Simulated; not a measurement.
# YSn6Mn6, r2SCAN: a self-consistent calculation at fixed positions

Program: an electronic-structure code (development build), plane waves with its own PAW datasets. The cell is a known structure type with other elements put in, then strained and with its atoms displaced. It was generated, and needn't be a real material.

## Input

Lengths are in Å, energies in eV and positions fractional. Keys for the starting density, mixing and convergence are left out.

```yaml
crystal:
  lattice:
    - [2.718903, 4.696265, -0.107836]
    - [-2.729933, 4.702633, -0.011328]
    - [-0.157468, -0.112256, 8.847453]
  atoms:
    - { symbol: "Y", position: [0.025485, 0.975847, 0.008238] }
    - { symbol: Sn, position: [0.34927, 0.304421, 0.487729] }
    - { symbol: Sn, position: [0.65582, 0.719569, 0.50766] }
    - { symbol: Sn, position: [0.373316, 0.295005, 0.989162] }
    - { symbol: Sn, position: [0.686549, 0.608879, 0.990975] }
    - { symbol: Sn, position: [0.005574, 0.937683, 0.669035] }
    - { symbol: Sn, position: [0.029812, 0.002886, 0.354642] }
    - { symbol: Mn, position: [0.529438, 0.470712, 0.764489] }
    - { symbol: Mn, position: [0.506311, 0.979959, 0.760819] }
    - { symbol: Mn, position: [0.039165, 0.480268, 0.734834] }
    - { symbol: Mn, position: [0.933538, 0.518147, 0.255135] }
    - { symbol: Mn, position: [0.495883, 0.025881, 0.256799] }
    - { symbol: Mn, position: [0.475702, 0.535007, 0.252846] }
kpoints:
  mp_grid: { grid: [4, 4, 2], shift: [0.5, 0.0, 0.5] }
magnetization:
  spin_polarized: false
scf:
  occupations: { method: fermi_dirac, width: 0.0177 }
  lower_state_search: "off"
hamiltonian:
  pseudopotentials: { kind: paw }
  xc: r2scan
basis:
  ecutwfc: 500
```

## Result

- Free energy: -63508.7994 eV per cell, -4885.2923 eV per atom (its zero depends on the PAW datasets)
- Energy extrapolated to zero smearing: -63508.7864 eV per cell
- Valence electrons: 185
- k-points at the start of the run: 16
- Spin: not polarised

Electrons near each atom are the smooth valence density's integral over a sphere (radii in Å: Y 1.40, Sn 1.40, Mn 1.40). The spheres may overlap, only waves up to 11 Å⁻¹ are summed, and the values aren't ionic charges.

| Atom | Electrons |
|---|---|
| Y 1 | 8.92 |
| Sn 2 | 12.50 |
| Sn 3 | 12.52 |
| Sn 4 | 12.57 |
| Sn 5 | 12.61 |
| Sn 6 | 12.48 |
| Sn 7 | 12.42 |
| Mn 8 | 14.69 |
| Mn 9 | 14.70 |
| Mn 10 | 14.67 |
| Mn 11 | 14.60 |
| Mn 12 | 14.68 |
| Mn 13 | 14.59 |

Long-wave Fourier components of the smooth valence density, as its integral over the cell times exp(-iG·r), in electrons:

| h k l | d, Å | Re | Im |
|---|---|---|---|
| 0 0 1 | 8.841 | -4.77 | 1.67 |
| 0 1 0 | 4.718 | -13.7 | 1.86 |
| 1 0 0 | 4.706 | -21.7 | 1.46 |
| 1 1 0 | 4.698 | -18.4 | -0.68 |
| 0 0 2 | 4.421 | -33.5 | 7.65 |
| 1 0 -1 | 4.231 | -7.04 | 1.69 |
| 0 1 1 | 4.194 | -8.48 | -5.12 |
| 1 1 -1 | 4.193 | 10.7 | -1.96 |
| 0 1 -1 | 4.132 | -8.16 | -3.81 |
| 1 1 1 | 4.106 | -3.53 | -3.60 |
| 1 0 1 | 4.081 | -5.62 | 3.37 |
| 1 0 -2 | 3.294 | 0.52 | 6.93 |
| 1 1 -2 | 3.261 | -0.52 | 0.03 |
| 0 1 2 | 3.255 | 12.3 | -2.21 |

This state isn't known to be the ground state.
